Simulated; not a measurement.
# B3N6LiSr4, a composed functional: a self-consistent calculation at fixed positions

Program: an electronic-structure code (development build), plane waves with its own PAW datasets. The cell is strained, with displaced atoms. It was generated, and needn't be a real material.

## Input

Lengths are in Å, energies in eV and positions fractional. Keys for the starting density, mixing and convergence are left out.

```yaml
crystal:
  lattice:
    - [-3.868418, 3.627383, 3.914454]
    - [3.53414, -3.778663, 3.731456]
    - [4.071322, 3.981568, -4.065734]
  atoms:
    - { symbol: B, position: [0.004011, 0.497257, 0.490577] }
    - { symbol: B, position: [0.502701, 0.992803, 0.507551] }
    - { symbol: B, position: [0.503841, 0.507855, 0.011654] }
    - { symbol: "N", position: [0.9948, 0.306521, 0.316907] }
    - { symbol: "N", position: [0.314029, 0.000764, 0.307584] }
    - { symbol: "N", position: [0.001255, 0.676664, 0.687347] }
    - { symbol: "N", position: [0.688754, 0.004908, 0.693328] }
    - { symbol: "N", position: [0.313112, 0.312946, 0.998716] }
    - { symbol: "N", position: [0.683415, 0.692345, 0.008332] }
    - { symbol: Li, position: [0.004385, 0.989307, 0.006519] }
    - { symbol: Sr, position: [0.505243, 0.514955, 0.507375] }
    - { symbol: Sr, position: [0.490021, 0.020011, 0.015352] }
    - { symbol: Sr, position: [0.994578, 0.989887, 0.500093] }
    - { symbol: Sr, position: [0.005828, 0.511624, 0.0046] }
kpoints:
  mp_grid: { grid: [4, 4, 3], shift: [0.0, 0.5, 0.0] }
magnetization:
  spin_polarized: false
scf:
  occupations: { method: gaussian, width: 0.0433 }
  lower_state_search: "off"
hamiltonian:
  pseudopotentials: { kind: paw }
  xc:
    exchange: { pbe: { weight: 1.0, kappa: 0.878, mu: 0.1737 } }
    correlation: pbesol
basis:
  ecutwfc: 420
```

## Result

- Free energy: -17074.4839 eV per cell, -1219.6060 eV per atom (its zero depends on the PAW datasets)
- Energy extrapolated to zero smearing: -17074.4839 eV per cell
- Valence electrons: 82
- k-points at the start of the run: 24
- Spin: not polarised

Electrons near each atom are the smooth valence density's integral over a sphere (radii in Å: B 1.15, N 1.02, Li 1.40, Sr 1.40). The spheres may overlap, only waves up to 11 Å⁻¹ are summed, and the values aren't ionic charges.

| Atom | Electrons |
|---|---|
| B 1 | 4.04 |
| B 2 | 3.79 |
| B 3 | 3.93 |
| N 4 | 5.03 |
| N 5 | 4.87 |
| N 6 | 4.92 |
| N 7 | 5.01 |
| N 8 | 4.97 |
| N 9 | 4.96 |
| Li 10 | 2.69 |
| Sr 11 | 8.07 |
| Sr 12 | 8.10 |
| Sr 13 | 8.03 |
| Sr 14 | 8.08 |

Long-wave Fourier components of the smooth valence density, as its integral over the cell times exp(-iG·r), in electrons:

| h k l | d, Å | Re | Im |
|---|---|---|---|
| 1 0 -1 | 5.620 | 1.83 | -1.54 |
| 0 0 1 | 5.506 | 2.60 | -1.04 |
| 0 1 -1 | 5.480 | 2.48 | -0.14 |
| 1 0 0 | 5.285 | 2.29 | -0.18 |
| 1 -1 0 | 5.233 | 2.07 | -0.99 |
| 0 1 0 | 5.156 | 2.36 | 0.79 |
| 1 1 -1 | 3.810 | -5.60 | 0.71 |
| 1 -1 1 | 3.799 | -5.91 | -1.44 |
| 1 -1 -1 | 3.788 | -5.26 | -1.98 |
| 1 1 -2 | 3.272 | -10.3 | -0.17 |
| 1 0 -2 | 3.270 | -10.4 | -2.07 |
| 0 1 -2 | 3.245 | -11.5 | 0.99 |
| 2 0 -1 | 3.132 | -10.7 | 0.50 |
| 2 -1 -1 | 3.115 | -11.0 | 1.37 |

This state isn't known to be the ground state.
